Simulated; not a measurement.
# CeNiSb, PBE: a self-consistent calculation at fixed positions

Program: an electronic-structure code (development build), plane waves with its own PAW datasets. The cell is a known structure type with other elements put in, at an estimated volume. It was generated, and needn't be a real material.

## Input

Lengths are in Å, energies in eV and positions fractional. Keys for the starting density, mixing and convergence are left out.

```yaml
crystal:
  lattice:
    - [0.0, 3.214653, 3.214653]
    - [3.214653, 0.0, 3.214653]
    - [3.214653, 3.214653, 0.0]
  atoms:
    - { symbol: Ce, position: [0.5, 0.5, 0.5] }
    - { symbol: Ni, position: [0.25, 0.25, 0.25] }
    - { symbol: Sb, position: [0.0, 0.0, 0.0] }
kpoints:
  mp_grid: { grid: [5, 5, 5], shift: [0.0, 0.0, 0.0] }
magnetization:
  spin_polarized: false
scf:
  occupations: { method: fermi_dirac, width: 0.0663 }
  lower_state_search: "off"
hamiltonian:
  pseudopotentials: { kind: paw }
  xc: pbe
basis:
  ecutwfc: 420
```

## Result

- Free energy: -18902.1976 eV per cell, -6300.7325 eV per atom (its zero depends on the PAW datasets)
- Energy extrapolated to zero smearing: -18902.1522 eV per cell
- Valence electrons: 45
- k-points at the start of the run: 10
- Spin: not polarised

Electrons near each atom are the smooth valence density's integral over a sphere (radii in Å: Ce 1.40, Ni 1.38, Sb 1.40). The spheres may overlap, only waves up to 11 Å⁻¹ are summed, and the values aren't ionic charges.

| Atom | Electrons |
|---|---|
| Ce 1 | 9.47 |
| Ni 2 | 17.72 |
| Sb 3 | 13.25 |

Long-wave Fourier components of the smooth valence density, as the integral over the cell of the density times exp(-iG·r), in electrons:

| h k l | d, Å | Re | Im |
|---|---|---|---|
| 0 0 1 | 3.712 | 4.18 | -14.9 |
| 0 1 0 | 3.712 | 4.18 | -14.9 |
| 1 0 0 | 3.712 | 4.18 | -14.9 |
| 1 1 1 | 3.712 | 4.18 | 14.9 |
| 0 1 1 | 3.215 | 0.40 | 0.00 |
| 1 0 1 | 3.215 | 0.40 | 0.00 |
| 1 1 0 | 3.215 | 0.40 | 0.00 |
| 0 1 -1 | 2.273 | 20.7 | 0.00 |
| 1 0 -1 | 2.273 | 20.7 | 0.00 |
| 1 1 2 | 2.273 | 20.7 | 0.00 |
| 1 -1 0 | 2.273 | 20.7 | 0.00 |
| 1 2 1 | 2.273 | 20.7 | 0.00 |
| 2 1 1 | 2.273 | 20.7 | 0.00 |
| 0 1 2 | 1.938 | 4.31 | 10.1 |

This state isn't known to be the ground state. Spin polarisation was switched off, and a magnetic state may lie much lower.
